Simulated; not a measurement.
# Se4Ag2Al2, PBE: a self-consistent calculation at fixed positions

Program: an electronic-structure code (development build), plane waves with its own PAW datasets. The cell is a known structure type with other elements put in, then strained and with its atoms displaced. It was generated, and needn't be a real material.

## Input

Lengths are in Å, energies in eV and positions fractional. Keys for the starting density, mixing and convergence are left out.

```yaml
crystal:
  lattice:
    - [-0.055954, 5.841531, 0.002216]
    - [5.735525, -0.055954, -0.014155]
    - [2.853547, 2.890634, -5.502575]
  atoms:
    - { symbol: Se, position: [0.376635, 0.376088, 0.746533] }
    - { symbol: Se, position: [0.593558, 0.113225, 0.242392] }
    - { symbol: Se, position: [0.86263, 0.872627, 0.757706] }
    - { symbol: Se, position: [0.133975, 0.618147, 0.258518] }
    - { symbol: Ag, position: [0.993045, 0.993952, 0.992972] }
    - { symbol: Ag, position: [0.750732, 0.260952, 0.495636] }
    - { symbol: Al, position: [0.495605, 0.472271, 0.011359] }
    - { symbol: Al, position: [0.256333, 0.731504, 0.494665] }
kpoints:
  mp_grid: { grid: [4, 4, 4], shift: [0.0, 0.5, 0.0] }
magnetization:
  spin_polarized: false
scf:
  occupations: { method: fermi_dirac }
  lower_state_search: "off"
hamiltonian:
  pseudopotentials: { kind: paw }
  xc: pbe
basis:
  ecutwfc: 420
```

## Result

- Free energy: -38136.2484 eV per cell, -4767.0311 eV per atom (its zero depends on the PAW datasets)
- Energy extrapolated to zero smearing: -38136.2484 eV per cell
- Valence electrons: 108
- k-points at the start of the run: 32
- Spin: not polarised

Electrons near each atom are the smooth valence density's integral over a sphere (radii in Å: Se 1.40, Ag 1.40, Al 1.40). The spheres may overlap, only waves up to 11 Å⁻¹ are summed, and the values aren't ionic charges.

| Atom | Electrons |
|---|---|
| Se 1 | 15.26 |
| Se 2 | 15.29 |
| Se 3 | 15.21 |
| Se 4 | 15.28 |
| Ag 5 | 18.29 |
| Ag 6 | 18.27 |
| Al 7 | 2.23 |
| Al 8 | 2.24 |

Long-wave Fourier components of the smooth valence density, as the integral over the cell of the density times exp(-iG·r), in electrons:

| h k l | d, Å | Re | Im |
|---|---|---|---|
| 0 0 1 | 5.497 | 0.28 | 0.13 |
| 1 0 0 | 5.159 | 11.5 | 13.6 |
| 1 0 1 | 5.156 | 11.1 | -10.2 |
| 0 1 1 | 5.095 | 17.4 | 15.1 |
| 0 1 0 | 5.074 | 13.5 | -13.7 |
| 1 -1 0 | 4.132 | 0.16 | -0.43 |
| 1 1 1 | 4.053 | -0.76 | 5.11 |
| 1 -1 -1 | 3.309 | 29.6 | -46.4 |
| 1 -1 1 | 3.296 | 27.5 | 47.6 |
| 1 1 2 | 3.267 | 30.8 | -43.0 |
| 1 1 0 | 3.257 | 24.0 | 45.7 |
| 1 0 -1 | 3.105 | 14.6 | -12.3 |
| 1 0 2 | 3.103 | 14.7 | 18.5 |
| 0 1 2 | 3.095 | 9.42 | -11.8 |

This state isn't known to be the ground state.
